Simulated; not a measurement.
# AgMgAs, PBE: a self-consistent calculation at fixed positions

Program: an electronic-structure code (development build), plane waves with its own PAW datasets. The cell is strained, with displaced atoms. It was generated, and needn't be a real material.

## Input

Lengths are in Å, energies in eV and positions fractional. Keys for the starting density, mixing and convergence are left out.

```yaml
crystal:
  lattice:
    - [-0.014331, 3.220931, 3.187543]
    - [3.185544, -0.005361, 3.178573]
    - [3.195409, 3.221827, -0.015226]
  atoms:
    - { symbol: Ag, position: [0.242321, 0.249158, 0.265767] }
    - { symbol: Mg, position: [0.010117, 0.012854, 0.977889] }
    - { symbol: As, position: [0.454577, 0.50242, 0.517256] }
kpoints:
  mp_grid: { grid: [5, 5, 5], shift: [0.0, 0.0, 0.0] }
magnetization:
  spin_polarized: false
scf:
  occupations: { method: fermi_dirac }
  lower_state_search: "off"
hamiltonian:
  pseudopotentials: { kind: paw }
  xc: pbe
basis:
  ecutwfc: 420
```

## Result

- Free energy: -14371.0236 eV per cell, -4790.3412 eV per atom (its zero depends on the PAW datasets)
- Energy extrapolated to zero smearing: -14371.0131 eV per cell
- Valence electrons: 44
- k-points at the start of the run: 63
- Spin: not polarised

Electrons near each atom are the smooth valence density's integral over a sphere (radii in Å: Ag 1.40, Mg 1.40, As 1.40). The spheres may overlap, only waves up to 11 Å⁻¹ are summed, and the values aren't ionic charges.

| Atom | Electrons |
|---|---|
| Ag 1 | 18.17 |
| Mg 2 | 8.82 |
| As 3 | 13.94 |

Long-wave Fourier components of the smooth valence density, as the integral over the cell of the density times exp(-iG·r), in electrons:

| h k l | d, Å | Re | Im |
|---|---|---|---|
| 0 0 1 | 3.710 | -5.16 | -12.0 |
| 1 0 0 | 3.708 | -2.56 | -18.1 |
| 0 1 0 | 3.694 | -3.65 | -14.8 |
| 1 1 1 | 3.686 | -2.90 | 12.4 |
| 1 0 1 | 3.224 | 4.35 | 3.07 |
| 0 1 1 | 3.198 | 4.47 | 0.38 |
| 1 1 0 | 3.191 | 4.06 | 1.02 |
| 1 -1 0 | 2.272 | 23.6 | 2.88 |
| 0 1 -1 | 2.270 | 23.7 | 0.41 |
| 1 1 2 | 2.269 | 23.7 | -0.17 |
| 1 0 -1 | 2.267 | 23.1 | 3.23 |
| 2 1 1 | 2.266 | 23.1 | 3.02 |
| 1 2 1 | 2.250 | 23.6 | 0.23 |
| 1 0 2 | 1.942 | -0.16 | 8.61 |

This state isn't known to be the ground state.
